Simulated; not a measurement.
# Ni4O8H8, r2SCAN: a self-consistent calculation at fixed positions

Program: an electronic-structure code (development build), plane waves with its own PAW datasets. The cell is a crystal's, with a point defect. It was generated, and needn't be a real material. It carries a charge of -1 e.

## Input

Lengths are in Å, energies in eV and positions fractional. Keys for the starting density, mixing and convergence are left out.

```yaml
crystal:
  lattice:
    - [4.655748, 2.660503, 0.013395]
    - [-3.125457, 5.358462, -0.019327]
    - [0.016983, -0.006632, 4.58182]
  atoms:
    - { symbol: Ni, position: [0.996595, 0.006035, 0.9967] }
    - { symbol: Ni, position: [0.007434, 0.498902, 0.006829] }
    - { symbol: Ni, position: [0.5017, 0.254003, 0.99336] }
    - { symbol: Ni, position: [0.502388, 0.750329, 0.997081] }
    - { symbol: O, position: [0.165785, 0.249009, 0.205274] }
    - { symbol: O, position: [0.171277, 0.749231, 0.21197] }
    - { symbol: O, position: [0.677072, 0.99578, 0.211904] }
    - { symbol: O, position: [0.6722, 0.500553, 0.214411] }
    - { symbol: O, position: [0.334809, 0.499182, 0.784773] }
    - { symbol: O, position: [0.333687, 0.000826, 0.781865] }
    - { symbol: O, position: [0.834614, 0.250473, 0.78499] }
    - { symbol: H, position: [0.831093, 0.748461, 0.78021] }
    - { symbol: H, position: [0.163039, 0.258616, 0.454568] }
    - { symbol: H, position: [0.169811, 0.753846, 0.452391] }
    - { symbol: O, position: [0.666142, 0.000342, 0.445447] }
    - { symbol: H, position: [0.673121, 0.505889, 0.444558] }
    - { symbol: H, position: [0.334524, 0.50717, 0.551589] }
    - { symbol: H, position: [0.329609, 0.006673, 0.544935] }
    - { symbol: H, position: [0.82913, 0.255411, 0.549569] }
    - { symbol: H, position: [0.830417, 0.751006, 0.538228] }
kpoints:
  mp_grid: { grid: [4, 3, 4], shift: [0.0, 0.5, 0.5] }
magnetization:
  spin_polarized: false
scf:
  occupations: { method: fermi_dirac }
  lower_state_search: "off"
hamiltonian:
  pseudopotentials: { kind: paw }
  xc: r2scan
total_charge: -1
basis:
  ecutwfc: 500
```

## Result

- Free energy: -28033.3005 eV per cell, -1401.6650 eV per atom (its zero depends on the PAW datasets)
- Energy extrapolated to zero smearing: -28033.0805 eV per cell
- Valence electrons: 129
- k-points at the start of the run: 24
- Spin: not polarised

Electrons near each atom are the smooth valence density's integral over a sphere (radii in Å: Ni 1.38, O 0.95, H 0.66). The spheres may overlap, only waves up to 11 Å⁻¹ are summed, and the values aren't ionic charges.

| Atom | Electrons |
|---|---|
| Ni 1 | 17.96 |
| Ni 2 | 17.94 |
| Ni 3 | 17.97 |
| Ni 4 | 17.88 |
| O 5 | 5.78 |
| O 6 | 5.79 |
| O 7 | 6.72 |
| O 8 | 5.82 |
| O 9 | 5.83 |
| O 10 | 5.80 |
| O 11 | 5.82 |
| H 12 | 0.62 |
| H 13 | 0.73 |
| H 14 | 0.79 |
| O 15 | 6.66 |
| H 16 | 0.87 |
| H 17 | 0.85 |
| H 18 | 0.82 |
| H 19 | 0.83 |
| H 20 | 0.61 |

Long-wave Fourier components of the smooth valence density, as the integral over the cell of the density times exp(-iG·r), in electrons:

| h k l | d, Å | Re | Im |
|---|---|---|---|
| 0 1 0 | 6.203 | 4.17 | -5.21 |
| 1 0 0 | 5.362 | -4.16 | 0.21 |
| 0 0 1 | 4.582 | 61.7 | -4.89 |
| 1 -1 0 | 4.074 | -5.06 | 7.69 |
| 1 1 0 | 4.039 | 1.78 | 1.58 |
| 0 1 -1 | 3.696 | -8.99 | -1.67 |
| 0 1 1 | 3.675 | 0.38 | -2.06 |
| 1 0 1 | 3.492 | 6.26 | -7.28 |
| 1 0 -1 | 3.475 | -2.92 | -1.40 |
| 0 2 0 | 3.102 | 7.37 | -0.03 |
| 1 -1 1 | 3.057 | 1.22 | -2.67 |
| 1 -1 -1 | 3.033 | 2.04 | 1.06 |
| 1 1 -1 | 3.030 | 0.50 | -7.75 |
| 1 1 1 | 3.029 | 5.18 | 1.14 |

This state isn't known to be the ground state. Spin polarisation was switched off, and a magnetic state may lie much lower.
